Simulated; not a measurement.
# Ba2CuWO6, r2SCAN: a self-consistent calculation at fixed positions

Program: an electronic-structure code (development build), plane waves with its own PAW datasets. The cell matches entry 1521256 of the Crystallography Open Database, at 1.016 times its volume per atom.

## Input

Lengths are in Å, energies in eV and positions fractional. Keys for the starting density, mixing and convergence are left out.

```yaml
crystal:
  lattice:
    - [-2.79713897, 2.79713897, 4.34149227]
    - [2.79713897, -2.79713897, 4.34149227]
    - [2.79713897, 2.79713897, -4.34149227]
  atoms:
    - { symbol: Ba, position: [0.75, 0.25, 0.5] }
    - { symbol: Ba, position: [0.25, 0.75, 0.5] }
    - { symbol: Cu, position: [0.0, 0.0, 0.0] }
    - { symbol: W, position: [0.5, 0.5, 0.0] }
    - { symbol: O, position: [0.238, 0.272, 0.51] }
    - { symbol: O, position: [0.272, 0.762, 0.034] }
    - { symbol: O, position: [0.762, 0.728, 0.49] }
    - { symbol: O, position: [0.728, 0.238, 0.966] }
    - { symbol: O, position: [0.28, 0.28, 0.0] }
    - { symbol: O, position: [0.72, 0.72, 0.0] }
kpoints:
  mp_grid: { grid: [4, 4, 5], shift: [0.5, 0.5, 0.0] }
magnetization:
  spin_polarized: true
scf:
  occupations: { method: fermi_dirac }
hamiltonian:
  pseudopotentials: { kind: paw }
  xc: r2scan
basis:
  ecutwfc: 500
```

## Result

- Free energy: -32378.3083 eV per cell, -3237.8308 eV per atom (its zero depends on the PAW datasets)
- Energy extrapolated to zero smearing: -32378.3050 eV per cell
- Valence electrons: 89
- k-points at the start of the run: 40
- Spin: collinear
- Total spin moment of the cell: about -1.0 μB

Electrons near each atom are the smooth valence density's integral over a sphere (radii in Å: Ba 1.40, Cu 1.40, W 1.40, O 0.95). The spheres may overlap, only waves up to 11 Å⁻¹ are summed, and the values aren't ionic charges. The spin moments are the program's own, from other spheres that don't overlap.

| Atom | Electrons | Spin moment, μB |
|---|---|---|
| Ba 1 | 7.38 | 0.00 |
| Ba 2 | 7.38 | 0.00 |
| Cu 3 | 18.62 | -0.70 |
| W 4 | 13.38 | -0.01 |
| O 5 | 5.75 | -0.07 |
| O 6 | 5.75 | -0.07 |
| O 7 | 5.75 | -0.07 |
| O 8 | 5.75 | -0.07 |
| O 9 | 5.76 | 0.00 |
| O 10 | 5.76 | 0.00 |

Long-wave Fourier components of the smooth valence density, as its integral over the cell times exp(-iG·r), in electrons:

| h k l | d, Å | Re | Im |
|---|---|---|---|
| 0 1 0 | 4.703 | 3.78 | 0.00 |
| 0 1 -1 | 4.703 | 3.78 | 0.00 |
| 1 0 0 | 4.703 | 3.78 | 0.00 |
| 1 0 -1 | 4.703 | 3.78 | 0.00 |
| 1 1 -1 | 4.341 | 26.0 | 0.00 |
| 0 0 1 | 3.956 | 24.8 | 0.00 |
| 1 -1 0 | 3.956 | 24.8 | 0.00 |
| 0 2 -1 | 2.924 | 19.1 | 0.00 |
| 1 1 0 | 2.924 | 19.1 | 0.00 |
| 1 1 -2 | 2.924 | 19.1 | 0.00 |
| 2 0 -1 | 2.924 | 19.1 | 0.00 |
| 1 -1 1 | 2.797 | 18.3 | 0.00 |
| 1 -1 -1 | 2.797 | 18.3 | 0.00 |
| 2 1 -2 | 2.571 | 11.3 | 0.00 |

This state isn't known to be the ground state.
